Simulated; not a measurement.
# Yb2Ga4AlAsO4, a composed functional: a self-consistent calculation at fixed positions

Program: an electronic-structure code (development build), plane waves with its own PAW datasets. The cell is a stack of two films. It was generated, and needn't be a real material.

## Input

Lengths are in Å, energies in eV and positions fractional. Keys for the starting density, mixing and convergence are left out.

```yaml
crystal:
  lattice:
    - [4.558116, 0.022132, 0.039677]
    - [-2.247919, -4.004673, -0.032459]
    - [0.100038, 0.03775, 11.534541]
  atoms:
    - { symbol: Yb, position: [0.036884, 0.168409, 0.062527] }
    - { symbol: Yb, position: [0.925776, 0.088008, 0.351436] }
    - { symbol: Ga, position: [0.27627, 0.804388, 0.494405] }
    - { symbol: Ga, position: [0.647196, 0.493078, 0.229171] }
    - { symbol: Ga, position: [0.371819, 0.841814, 0.17633] }
    - { symbol: Ga, position: [0.630947, 0.474667, 0.460448] }
    - { symbol: Al, position: [0.172263, 0.649316, 0.708112] }
    - { symbol: As, position: [0.523323, 0.348526, 0.785982] }
    - { symbol: O, position: [0.438461, 0.881391, 0.803826] }
    - { symbol: O, position: [0.80382, 0.572722, 0.925822] }
    - { symbol: O, position: [0.800795, 0.669484, 0.605734] }
    - { symbol: O, position: [0.092081, 0.204109, 0.731671] }
kpoints:
  mp_grid: { grid: [5, 5, 2], shift: [0.0, 0.5, 0.5] }
magnetization:
  spin_polarized: false
scf:
  occupations: { method: fermi_dirac, width: 0.0232 }
  lower_state_search: standard
hamiltonian:
  pseudopotentials: { kind: paw }
  xc: { exchange: r2scan, correlation: pbe }
basis:
  ecutwfc: 500
```

## Result

- Free energy: -50442.6959 eV per cell, -4203.5580 eV per atom (its zero depends on the PAW datasets)
- Energy extrapolated to zero smearing: -50442.6919 eV per cell
- Valence electrons: 142
- k-points at the start of the run: 25
- Spin: not polarised

Electrons near each atom are the smooth valence density's integral over a sphere (radii in Å: Yb 1.40, Ga 1.40, Al 1.40, As 1.40, O 0.95). The spheres may overlap, only waves up to 11 Å⁻¹ are summed, and the values aren't ionic charges.

| Atom | Electrons |
|---|---|
| Yb 1 | 21.90 |
| Yb 2 | 22.14 |
| Ga 3 | 12.06 |
| Ga 4 | 12.11 |
| Ga 5 | 12.09 |
| Ga 6 | 12.46 |
| Al 7 | 3.48 |
| As 8 | 14.32 |
| O 9 | 5.80 |
| O 10 | 5.50 |
| O 11 | 5.63 |
| O 12 | 5.69 |

Long-wave Fourier components of the smooth valence density, as its integral over the cell times exp(-iG·r), in electrons:

| h k l | d, Å | Re | Im |
|---|---|---|---|
| 0 0 1 | 11.533 | -5.44 | -20.4 |
| 0 0 2 | 5.766 | -6.25 | 5.54 |
| 0 1 0 | 3.994 | 4.72 | -12.9 |
| 1 0 0 | 3.964 | 4.92 | 8.26 |
| 1 -1 0 | 3.953 | 21.1 | -0.89 |
| 0 0 3 | 3.844 | -13.1 | -27.5 |
| 0 1 -1 | 3.781 | 4.87 | -1.01 |
| 0 1 1 | 3.766 | 3.27 | -29.1 |
| 1 0 1 | 3.762 | 13.2 | -22.3 |
| 1 -1 1 | 3.761 | 21.9 | 4.63 |
| 1 0 -1 | 3.735 | 0.33 | 7.46 |
| 1 -1 -1 | 3.719 | -14.5 | 13.7 |
| 0 1 -2 | 3.293 | -6.19 | 6.39 |
| 1 -1 2 | 3.289 | 1.00 | 7.17 |

This state isn't known to be the ground state.
